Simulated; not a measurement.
# Ti4O12Ba4, PBE +U: a self-consistent calculation at fixed positions

Program: an electronic-structure code (development build), plane waves with its own PAW datasets. The cell is a crystal's, with a point defect. It was generated, and needn't be a real material.

## Input

Lengths are in Å, energies in eV and positions fractional. Keys for the starting density, mixing and convergence are left out.

```yaml
crystal:
  lattice:
    - [4.0045239, 4.0045239, 0.0]
    - [-4.0045239, 4.0045239, 0.0]
    - [0.0, 0.0, 8.0090478]
  atoms:
    - { symbol: Ti, position: [0.0, 0.0, 0.0], spin: 1.0 }
    - { symbol: Ti, position: [0.0, 0.0, 0.5] }
    - { symbol: Ti, position: [0.5, 0.5, 0.0] }
    - { symbol: Ti, position: [0.5, 0.5, 0.5] }
    - { symbol: O, position: [0.258826053, 0.741173947, 0.0] }
    - { symbol: O, position: [0.25, 0.75, 0.5] }
    - { symbol: O, position: [0.741173947, 0.258826053, 0.0] }
    - { symbol: O, position: [0.75, 0.25, 0.5] }
    - { symbol: O, position: [0.258826053, 0.258826053, 0.0] }
    - { symbol: O, position: [0.25, 0.25, 0.5] }
    - { symbol: O, position: [0.741173947, 0.741173947, 0.0] }
    - { symbol: O, position: [0.75, 0.75, 0.5] }
    - { symbol: O, position: [0.0, 0.0, 0.258826053] }
    - { symbol: O, position: [0.0, 0.0, 0.741173947] }
    - { symbol: O, position: [0.5, 0.5, 0.25] }
    - { symbol: O, position: [0.5, 0.5, 0.75] }
    - { symbol: Ba, position: [0.5, 0.0, 0.25] }
    - { symbol: Ba, position: [0.5, 0.0, 0.75] }
    - { symbol: Ba, position: [0.0, 0.5, 0.25] }
    - { symbol: Ba, position: [0.0, 0.5, 0.75] }
kpoints:
  mp_grid: { grid: [3, 3, 3], shift: [0.0, 0.0, 0.5] }
magnetization:
  spin_polarized: true
scf:
  occupations: { method: fermi_dirac, width: 0.0493 }
hamiltonian:
  pseudopotentials: { kind: paw }
  xc: pbe
  hubbard:
    projectors: all-electron-ortho-atomic
    sites: [{ species: Ti, l: d, u_eff: 3.92 }]
basis:
  ecutwfc: 420
total_charge: -1
```

## Result

- Free energy: -40611.9134 eV per cell, -2030.5957 eV per atom (its zero depends on the PAW datasets)
- Energy extrapolated to zero smearing: -40611.9133 eV per cell
- Valence electrons: 161
- k-points at the start of the run: 14 (the crystal's symmetry wasn't imposed)
- Spin: collinear
- Total spin moment of the cell: about 1.0 μB

Electrons near each atom are the smooth valence density's integral over a sphere (radii in Å: Ti 1.40, O 0.95, Ba 1.40). The spheres may overlap, only waves up to 11 Å⁻¹ are summed, and the values aren't ionic charges. The spin moments are the program's own, from other spheres that don't overlap.

| Atom | Electrons | Spin moment, μB |
|---|---|---|
| Ti 1 | 11.32 | 0.68 |
| Ti 2 | 11.83 | 0.04 |
| Ti 3 | 12.03 | 0.03 |
| Ti 4 | 11.62 | 0.02 |
| O 5 | 5.75 | -0.01 |
| O 6 | 5.74 | 0.00 |
| O 7 | 5.75 | -0.01 |
| O 8 | 5.74 | 0.00 |
| O 9 | 5.75 | -0.01 |
| O 10 | 5.74 | 0.00 |
| O 11 | 5.75 | -0.01 |
| O 12 | 5.74 | 0.00 |
| O 13 | 5.75 | -0.01 |
| O 14 | 5.75 | -0.01 |
| O 15 | 5.74 | 0.00 |
| O 16 | 5.74 | 0.00 |
| Ba 17 | 7.49 | 0.00 |
| Ba 18 | 7.49 | 0.00 |
| Ba 19 | 7.48 | 0.00 |
| Ba 20 | 7.48 | 0.00 |

Long-wave Fourier components of the smooth valence density, as its integral over the cell times exp(-iG·r), in electrons:

| h k l | d, Å | Re | Im |
|---|---|---|---|
| 0 0 1 | 8.009 | -0.55 | 0.00 |
| 0 1 0 | 5.663 | -1.20 | 0.00 |
| 1 0 0 | 5.663 | -1.17 | 0.00 |
| 0 1 1 | 4.624 | -1.78 | 0.00 |
| 0 1 -1 | 4.624 | -1.78 | 0.00 |
| 1 0 1 | 4.624 | -1.75 | 0.00 |
| 1 0 -1 | 4.624 | -1.75 | 0.00 |
| 0 0 2 | 4.005 | 34.1 | 0.00 |
| 1 1 0 | 4.005 | 34.2 | 0.00 |
| 1 -1 0 | 4.005 | 34.2 | 0.00 |
| 1 1 1 | 3.582 | -0.39 | 0.00 |
| 1 1 -1 | 3.582 | -0.39 | 0.00 |
| 1 -1 1 | 3.582 | -0.39 | 0.00 |
| 1 -1 -1 | 3.582 | -0.39 | 0.00 |

This state isn't known to be the ground state.
